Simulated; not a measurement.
# Ir4Se8, a composed functional: a self-consistent calculation at fixed positions

Program: an electronic-structure code (development build), plane waves with its own PAW datasets. The cell is a known structure type with other elements put in, at an estimated volume. It was generated, and needn't be a real material.

## Input

Lengths are in Å, energies in eV and positions fractional. Keys for the starting density, mixing and convergence are left out.

```yaml
crystal:
  lattice:
    - [6.005586, 0.0, 0.0]
    - [0.0, 6.005586, 0.0]
    - [0.0, 0.0, 6.005586]
  atoms:
    - { symbol: Ir, position: [0.0, 0.0, 0.0] }
    - { symbol: Ir, position: [0.5, 0.0, 0.5] }
    - { symbol: Ir, position: [0.5, 0.5, 0.0] }
    - { symbol: Ir, position: [0.0, 0.5, 0.5] }
    - { symbol: Se, position: [0.384, 0.384, 0.384] }
    - { symbol: Se, position: [0.116, 0.616, 0.884] }
    - { symbol: Se, position: [0.884, 0.116, 0.616] }
    - { symbol: Se, position: [0.616, 0.884, 0.116] }
    - { symbol: Se, position: [0.616, 0.616, 0.616] }
    - { symbol: Se, position: [0.884, 0.384, 0.116] }
    - { symbol: Se, position: [0.116, 0.884, 0.384] }
    - { symbol: Se, position: [0.384, 0.116, 0.884] }
kpoints:
  mp_grid: { grid: [3, 3, 3], shift: [0.0, 0.0, 0.0] }
magnetization:
  spin_polarized: false
scf:
  occupations: { method: fermi_dirac }
  lower_state_search: "off"
hamiltonian:
  pseudopotentials: { kind: paw }
  xc: { exchange: r2scan, correlation: pbesol }
basis:
  ecutwfc: 500
```

## Result

- Free energy: -91722.9271 eV per cell, -7643.5773 eV per atom (its zero depends on the PAW datasets)
- Energy extrapolated to zero smearing: -91722.8172 eV per cell
- Valence electrons: 196
- k-points at the start of the run: 4
- Spin: not polarised

Electrons near each atom are the smooth valence density's integral over a sphere (radii in Å: Ir 1.40, Se 1.40). The spheres may overlap, only waves up to 11 Å⁻¹ are summed, and the values aren't ionic charges.

| Atom | Electrons |
|---|---|
| Ir 1 | 16.18 |
| Ir 2 | 16.18 |
| Ir 3 | 16.18 |
| Ir 4 | 16.18 |
| Se 5 | 15.32 |
| Se 6 | 15.32 |
| Se 7 | 15.32 |
| Se 8 | 15.32 |
| Se 9 | 15.32 |
| Se 10 | 15.32 |
| Se 11 | 15.32 |
| Se 12 | 15.32 |

Long-wave Fourier components of the smooth valence density, as its integral over the cell times exp(-iG·r), in electrons:

| h k l | d, Å | Re | Im |
|---|---|---|---|
| 1 1 1 | 3.467 | 6.21 | 0.00 |
| 1 1 -1 | 3.467 | 6.21 | 0.00 |
| 1 -1 1 | 3.467 | 6.21 | 0.00 |
| 1 -1 -1 | 3.467 | 6.21 | 0.00 |
| 0 0 2 | 3.003 | 49.7 | 0.00 |
| 0 2 0 | 3.003 | 49.7 | 0.00 |
| 2 0 0 | 3.003 | 49.7 | 0.00 |
| 0 2 1 | 2.686 | 53.2 | 0.00 |
| 0 2 -1 | 2.686 | -53.2 | 0.00 |
| 1 0 2 | 2.686 | 53.2 | 0.00 |
| 1 0 -2 | 2.686 | -53.2 | 0.00 |
| 2 1 0 | 2.686 | 53.2 | 0.00 |
| 2 -1 0 | 2.686 | -53.2 | 0.00 |
| 1 1 2 | 2.452 | -37.1 | 0.00 |

This state isn't known to be the ground state.
